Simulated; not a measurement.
# Te4K4Ta2, PBE: a self-consistent calculation at fixed positions

Program: an electronic-structure code (development build), plane waves with its own PAW datasets. The cell is a known structure type with other elements put in, then strained and with its atoms displaced. It was generated, and needn't be a real material.

## Input

Lengths are in Å, energies in eV and positions fractional. Keys for the starting density, mixing and convergence are left out.

```yaml
crystal:
  lattice:
    - [-0.006511, -0.005297, 6.856215]
    - [7.474606, 0.004187, -0.007085]
    - [3.744508, 7.041049, -3.437085]
  atoms:
    - { symbol: Te, position: [0.890477, 0.311291, 0.778333] }
    - { symbol: Te, position: [0.114985, 0.679641, 0.221407] }
    - { symbol: Te, position: [0.607555, 0.096659, 0.212466] }
    - { symbol: Te, position: [0.395452, 0.917393, 0.779811] }
    - { symbol: K, position: [0.145683, 0.181043, 0.291363] }
    - { symbol: K, position: [0.85555, 0.817807, 0.70524] }
    - { symbol: K, position: [0.345751, 0.473644, 0.708858] }
    - { symbol: K, position: [0.64633, 0.526278, 0.286671] }
    - { symbol: Ta, position: [0.251464, 0.002364, 0.005789] }
    - { symbol: Ta, position: [0.746366, 0.000835, 0.998645] }
kpoints:
  mp_grid: { grid: [3, 3, 3], shift: [0.0, 0.5, 0.5] }
magnetization:
  spin_polarized: false
scf:
  occupations: { method: fermi_dirac }
  lower_state_search: "off"
hamiltonian:
  pseudopotentials: { kind: paw }
  xc: pbe
basis:
  ecutwfc: 420
```

## Result

- Free energy: -53939.5870 eV per cell, -5393.9587 eV per atom (its zero depends on the PAW datasets)
- Energy extrapolated to zero smearing: -53939.4677 eV per cell
- Valence electrons: 126
- k-points at the start of the run: 14
- Spin: not polarised

Electrons near each atom are the smooth valence density's integral over a sphere (radii in Å: Te 1.40, K 1.40, Ta 1.40). The spheres may overlap, only waves up to 11 Å⁻¹ are summed, and the values aren't ionic charges.

| Atom | Electrons |
|---|---|
| Te 1 | 14.23 |
| Te 2 | 14.21 |
| Te 3 | 14.26 |
| Te 4 | 14.24 |
| K 5 | 7.85 |
| K 6 | 7.84 |
| K 7 | 7.84 |
| K 8 | 7.84 |
| Ta 9 | 11.13 |
| Ta 10 | 11.13 |

Long-wave Fourier components of the smooth valence density, as its integral over the cell times exp(-iG·r), in electrons:

| h k l | d, Å | Re | Im |
|---|---|---|---|
| 0 0 1 | 7.036 | 25.9 | -0.28 |
| 0 1 1 | 6.604 | 27.0 | 0.23 |
| 0 1 0 | 6.598 | 26.1 | -1.59 |
| 1 0 -1 | 6.167 | -0.41 | 0.11 |
| 1 0 0 | 6.160 | -0.63 | -0.43 |
| 1 -1 -1 | 5.057 | -0.41 | -0.20 |
| 1 1 0 | 5.048 | -1.89 | 0.70 |
| 1 -1 -2 | 4.110 | 23.3 | -1.05 |
| 1 -1 0 | 4.103 | -23.6 | 0.28 |
| 1 1 -1 | 4.102 | -22.4 | 1.56 |
| 1 1 1 | 4.101 | 21.2 | -0.87 |
| 0 1 2 | 3.975 | 21.3 | 0.05 |
| 0 1 -1 | 3.971 | 21.1 | -1.75 |
| 1 0 -2 | 3.874 | -0.49 | -0.14 |

This state isn't known to be the ground state.
